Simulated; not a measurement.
# Os2B4, PBE: a self-consistent calculation at fixed positions

Program: an electronic-structure code (development build), plane waves with its own PAW datasets. The cell matches entry 1510804 of the Crystallography Open Database, at 1.005 times its volume per atom.

## Input

Lengths are in Å, energies in eV and positions fractional. Keys for the starting density, mixing and convergence are left out.

```yaml
crystal:
  lattice:
    - [4.69221, 0.0, 0.0]
    - [0.0, 2.877034, 0.0]
    - [0.0, 0.0, 4.083144]
  atoms:
    - { symbol: Os, position: [0.0, 0.0, 0.1535] }
    - { symbol: Os, position: [0.5, 0.5, 0.8465] }
    - { symbol: B, position: [0.808, 0.0, 0.632] }
    - { symbol: B, position: [0.192, 0.0, 0.632] }
    - { symbol: B, position: [0.308, 0.5, 0.368] }
    - { symbol: B, position: [0.692, 0.5, 0.368] }
kpoints:
  mp_grid: { grid: [4, 6, 5], shift: [0.5, 0.5, 0.5] }
magnetization:
  spin_polarized: false
scf:
  occupations: { method: fermi_dirac }
  lower_state_search: "off"
hamiltonian:
  pseudopotentials: { kind: paw }
  xc: pbe
basis:
  ecutwfc: 420
```

## Result

- Free energy: -23394.0102 eV per cell, -3899.0017 eV per atom (its zero depends on the PAW datasets)
- Energy extrapolated to zero smearing: -23393.9891 eV per cell
- Valence electrons: 44
- k-points at the start of the run: 18
- Spin: not polarised

Electrons near each atom are the smooth valence density's integral over a sphere (radii in Å: Os 1.40, B 1.15). The spheres may overlap, only waves up to 11 Å⁻¹ are summed, and the values aren't ionic charges.

| Atom | Electrons |
|---|---|
| Os 1 | 15.38 |
| Os 2 | 15.38 |
| B 3 | 3.41 |
| B 4 | 3.41 |
| B 5 | 3.41 |
| B 6 | 3.41 |

Long-wave Fourier components of the smooth valence density, as its integral over the cell times exp(-iG·r), in electrons:

| h k l | d, Å | Re | Im |
|---|---|---|---|
| 0 0 1 | 4.083 | 7.85 | 0.00 |
| 1 0 1 | 3.080 | 0.00 | -13.8 |
| 1 0 -1 | 3.080 | 0.00 | 13.8 |
| 1 1 0 | 2.453 | 15.6 | 0.00 |
| 1 -1 0 | 2.453 | 15.6 | 0.00 |
| 0 1 1 | 2.352 | 0.00 | -8.53 |
| 0 1 -1 | 2.352 | 0.00 | 8.53 |
| 2 0 0 | 2.346 | 10.8 | 0.00 |
| 1 1 1 | 2.103 | 5.65 | 0.00 |
| 1 1 -1 | 2.103 | 5.65 | 0.00 |
| 1 -1 1 | 2.103 | 5.65 | 0.00 |
| 1 -1 -1 | 2.103 | 5.65 | 0.00 |
| 0 0 2 | 2.042 | -4.14 | 0.00 |
| 2 0 1 | 2.034 | 7.03 | 0.00 |

This state isn't known to be the ground state.
